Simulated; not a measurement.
# Mg2Fe4O8F, a composed functional: a self-consistent calculation at fixed positions

Program: an electronic-structure code (development build), plane waves with its own PAW datasets. The cell is a crystal's, with a point defect. It was generated, and needn't be a real material.

## Input

Lengths are in Å, energies in eV and positions fractional. Keys for the starting density, mixing and convergence are left out.

```yaml
crystal:
  lattice:
    - [-0.001492, 4.339839, 4.302536]
    - [4.29054, -0.024126, 4.32517]
    - [4.239233, 4.311166, 0.027181]
  atoms:
    - { symbol: Mg, position: [0.003963, 0.993181, 0.002052] }
    - { symbol: Mg, position: [0.232951, 0.264171, 0.239265] }
    - { symbol: Fe, position: [0.599093, 0.614753, 0.660086] }
    - { symbol: Fe, position: [0.107469, 0.615564, 0.630181] }
    - { symbol: Fe, position: [0.628438, 0.615159, 0.137931] }
    - { symbol: Fe, position: [0.616243, 0.131893, 0.623032] }
    - { symbol: O, position: [0.380173, 0.403151, 0.369328] }
    - { symbol: O, position: [0.383601, 0.869, 0.894051] }
    - { symbol: O, position: [0.374677, 0.388046, 0.884224] }
    - { symbol: O, position: [0.90656, 0.379782, 0.839077] }
    - { symbol: O, position: [0.891739, 0.376095, 0.372599] }
    - { symbol: O, position: [0.873528, 0.872492, 0.873586] }
    - { symbol: O, position: [0.362108, 0.894358, 0.3865] }
    - { symbol: O, position: [0.860203, 0.890545, 0.344604] }
    - { symbol: F, position: [0.623601, 0.334184, 0.942916] }
kpoints:
  mp_grid: { grid: [4, 4, 4], shift: [0.0, 0.5, 0.0] }
magnetization:
  spin_polarized: false
scf:
  occupations: { method: fermi_dirac }
  lower_state_search: "off"
hamiltonian:
  pseudopotentials: { kind: paw }
  xc:
    exchange: { pbe: { weight: 1.0, kappa: 1.11, mu: 0.1297 } }
    correlation: pbesol
basis:
  ecutwfc: 420
```

## Result

- Free energy: -26918.7016 eV per cell, -1794.5801 eV per atom (its zero depends on the PAW datasets)
- Energy extrapolated to zero smearing: -26918.3545 eV per cell
- Valence electrons: 139
- k-points at the start of the run: 32
- Spin: not polarised

Electrons near each atom are the smooth valence density's integral over a sphere (radii in Å: Mg 1.40, Fe 1.40, O 0.95, F 0.96). The spheres may overlap, only waves up to 11 Å⁻¹ are summed, and the values aren't ionic charges.

| Atom | Electrons |
|---|---|
| Mg 1 | 10.80 |
| Mg 2 | 11.04 |
| Fe 3 | 16.31 |
| Fe 4 | 15.69 |
| Fe 5 | 15.53 |
| Fe 6 | 15.36 |
| O 7 | 5.59 |
| O 8 | 5.59 |
| O 9 | 5.71 |
| O 10 | 5.67 |
| O 11 | 5.63 |
| O 12 | 5.58 |
| O 13 | 5.54 |
| O 14 | 5.60 |
| F 15 | 6.92 |

Long-wave Fourier components of the smooth valence density, as its integral over the cell times exp(-iG·r), in electrons:

| h k l | d, Å | Re | Im |
|---|---|---|---|
| 0 1 0 | 5.004 | -17.5 | 4.40 |
| 1 0 0 | 4.969 | -14.6 | 13.6 |
| 1 1 1 | 4.967 | -4.88 | -7.52 |
| 0 0 1 | 4.925 | -2.60 | 13.8 |
| 1 0 1 | 4.337 | -5.42 | 0.99 |
| 1 1 0 | 4.300 | 6.28 | 1.81 |
| 0 1 1 | 4.265 | -1.29 | -5.08 |
| 1 -1 0 | 3.060 | 12.8 | -3.19 |
| 2 1 1 | 3.055 | 9.18 | -0.36 |
| 0 1 -1 | 3.052 | 9.96 | 1.72 |
| 1 2 1 | 3.046 | 14.9 | -2.04 |
| 1 1 2 | 3.023 | 17.6 | 9.09 |
| 1 0 -1 | 3.011 | 10.8 | 6.45 |
| 1 -1 1 | 2.620 | 25.4 | -26.5 |

This state isn't known to be the ground state.
